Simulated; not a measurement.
# BaB2O5Hg, a composed functional: a self-consistent calculation at fixed positions

Program: an electronic-structure code (development build), plane waves with its own PAW datasets. The cell is a slab in vacuum. It was generated, and needn't be a real material.

## Input

Lengths are in Å, energies in eV and positions fractional. Keys for the starting density, mixing and convergence are left out.

```yaml
crystal:
  lattice:
    - [5.865631, 0.0, 0.0]
    - [-2.085946, -5.485665, 0.0]
    - [0.0, 0.0, 11.994202]
  atoms:
    - { symbol: Ba, position: [0.051493, 0.055949, 0.297541] }
    - { symbol: B, position: [0.902688, 0.513414, 0.161794] }
    - { symbol: B, position: [0.520733, 0.141804, 0.098526] }
    - { symbol: O, position: [0.779661, 0.262055, 0.126784] }
    - { symbol: O, position: [0.129817, 0.579362, 0.218423] }
    - { symbol: O, position: [0.464053, 0.913696, 0.03588] }
    - { symbol: O, position: [0.779194, 0.690709, 0.143716] }
    - { symbol: O, position: [0.351316, 0.262961, 0.114391] }
    - { symbol: Hg, position: [0.442435, 0.615614, 0.131422] }
kpoints:
  mp_grid: { grid: [4, 4, 1], shift: [0.5, 0.0, 0.0] }
magnetization:
  spin_polarized: false
scf:
  occupations: { method: cold, width: 0.0719 }
  lower_state_search: "off"
hamiltonian:
  pseudopotentials: { kind: paw }
  xc: { exchange: rpbe, correlation: pbe }
basis:
  ecutwfc: 420
```

## Result

- Free energy: -22948.1503 eV per cell, -2549.7945 eV per atom (its zero depends on the PAW datasets)
- Energy extrapolated to zero smearing: -22948.1524 eV per cell
- Valence electrons: 66
- k-points at the start of the run: 8
- Spin: not polarised

Electrons near each atom are the smooth valence density's integral over a sphere (radii in Å: Ba 1.40, B 1.15, O 0.95, Hg 1.40). The spheres may overlap, only waves up to 11 Å⁻¹ are summed, and the values aren't ionic charges.

| Atom | Electrons |
|---|---|
| Ba 1 | 7.28 |
| B 2 | 4.46 |
| B 3 | 4.43 |
| O 4 | 5.90 |
| O 5 | 5.82 |
| O 6 | 5.74 |
| O 7 | 5.85 |
| O 8 | 5.85 |
| Hg 9 | 19.31 |

Long-wave Fourier components of the smooth valence density, as its integral over the cell times exp(-iG·r), in electrons:

| h k l | d, Å | Re | Im |
|---|---|---|---|
| 0 0 1 | 11.994 | 33.8 | -46.7 |
| 0 0 2 | 5.997 | -8.49 | -39.1 |
| 0 1 0 | 5.486 | -10.1 | 7.26 |
| 1 0 0 | 5.483 | -12.7 | -5.57 |
| 0 1 1 | 4.989 | -3.04 | 15.7 |
| 0 1 -1 | 4.989 | -13.0 | -4.94 |
| 1 0 1 | 4.986 | -22.7 | 2.63 |
| 1 0 -1 | 4.986 | -14.4 | -4.20 |
| 1 -1 0 | 4.830 | 4.20 | 10.3 |
| 1 -1 1 | 4.481 | 5.13 | 0.70 |
| 1 -1 -1 | 4.481 | -8.98 | 11.9 |
| 0 1 2 | 4.048 | 13.2 | 15.4 |
| 0 1 -2 | 4.048 | 0.47 | -18.3 |
| 1 0 2 | 4.046 | -12.0 | 21.3 |

This state isn't known to be the ground state.
